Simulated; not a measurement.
# Ti2O4H4, PBE: a self-consistent calculation at fixed positions

Program: an electronic-structure code (development build), plane waves with its own PAW datasets. The cell is a known structure type with other elements put in, at an estimated volume. It was generated, and needn't be a real material.

## Input

Lengths are in Å, energies in eV and positions fractional. Keys for the starting density, mixing and convergence are left out.

```yaml
crystal:
  lattice:
    - [2.89620493, 0.0, 0.0]
    - [1.44810196, -6.1629947, 0.0]
    - [0.0, 0.0, -3.73505659]
  atoms:
    - { symbol: Ti, position: [0.6828, 0.6344, 0.75] }
    - { symbol: Ti, position: [0.3172, 0.3656, 0.25] }
    - { symbol: O, position: [0.2902, 0.4196, 0.75] }
    - { symbol: O, position: [0.7098, 0.5804, 0.25] }
    - { symbol: O, position: [0.082, 0.836, 0.75] }
    - { symbol: O, position: [0.918, 0.164, 0.25] }
    - { symbol: H, position: [0.0186, 0.9628, 0.6076] }
    - { symbol: H, position: [0.9814, 0.0372, 0.1076] }
    - { symbol: H, position: [0.9814, 0.0372, 0.3924] }
    - { symbol: H, position: [0.0186, 0.9628, 0.8924] }
kpoints:
  mp_grid: { grid: [6, 3, 5], shift: [0.5, 0.0, 0.5] }
magnetization:
  spin_polarized: true
scf:
  occupations: { method: fermi_dirac, width: 0.021 }
hamiltonian:
  pseudopotentials: { kind: paw }
  xc: pbe
basis:
  ecutwfc: 420
```

## Result

- Free energy: -7326.5085 eV per cell, -732.6508 eV per atom (its zero depends on the PAW datasets)
- Energy extrapolated to zero smearing: -7326.5073 eV per cell
- Valence electrons: 52
- k-points at the start of the run: 27
- Spin: collinear
- Total spin moment of the cell: about 0.9 μB

Electrons near each atom are the smooth valence density's integral over a sphere (radii in Å: Ti 1.40, O 0.95, H 0.66). The spheres may overlap, only waves up to 11 Å⁻¹ are summed, and the values aren't ionic charges. The spin moments are the program's own, from other spheres that don't overlap.

| Atom | Electrons | Spin moment, μB |
|---|---|---|
| Ti 1 | 12.71 | 0.23 |
| Ti 2 | 12.71 | 0.23 |
| O 3 | 5.93 | 0.01 |
| O 4 | 5.93 | 0.01 |
| O 5 | 6.24 | 0.00 |
| O 6 | 6.24 | 0.00 |
| H 7 | 1.29 | 0.00 |
| H 8 | 1.29 | 0.00 |
| H 9 | 1.29 | 0.00 |
| H 10 | 1.29 | 0.00 |

Long-wave Fourier components of the smooth valence density, as its integral over the cell times exp(-iG·r), in electrons:

| h k l | d, Å | Re | Im |
|---|---|---|---|
| 0 1 0 | 6.163 | -14.7 | 0.00 |
| 0 1 1 | 3.194 | -15.2 | 0.00 |
| 0 1 -1 | 3.194 | 15.2 | 0.00 |
| 0 2 0 | 3.082 | 0.99 | 0.00 |
| 1 0 0 | 2.819 | 1.62 | 0.00 |
| 1 1 0 | 2.819 | 1.62 | 0.00 |
| 0 2 1 | 2.377 | -1.56 | 0.00 |
| 0 2 -1 | 2.377 | 1.56 | 0.00 |
| 1 2 0 | 2.367 | 18.4 | 0.00 |
| 1 -1 0 | 2.367 | 18.4 | 0.00 |
| 1 1 1 | 2.250 | -0.16 | 0.00 |
| 1 1 -1 | 2.250 | 0.16 | 0.00 |
| 1 0 1 | 2.250 | 0.16 | 0.00 |
| 1 0 -1 | 2.250 | -0.16 | 0.00 |

This state isn't known to be the ground state.
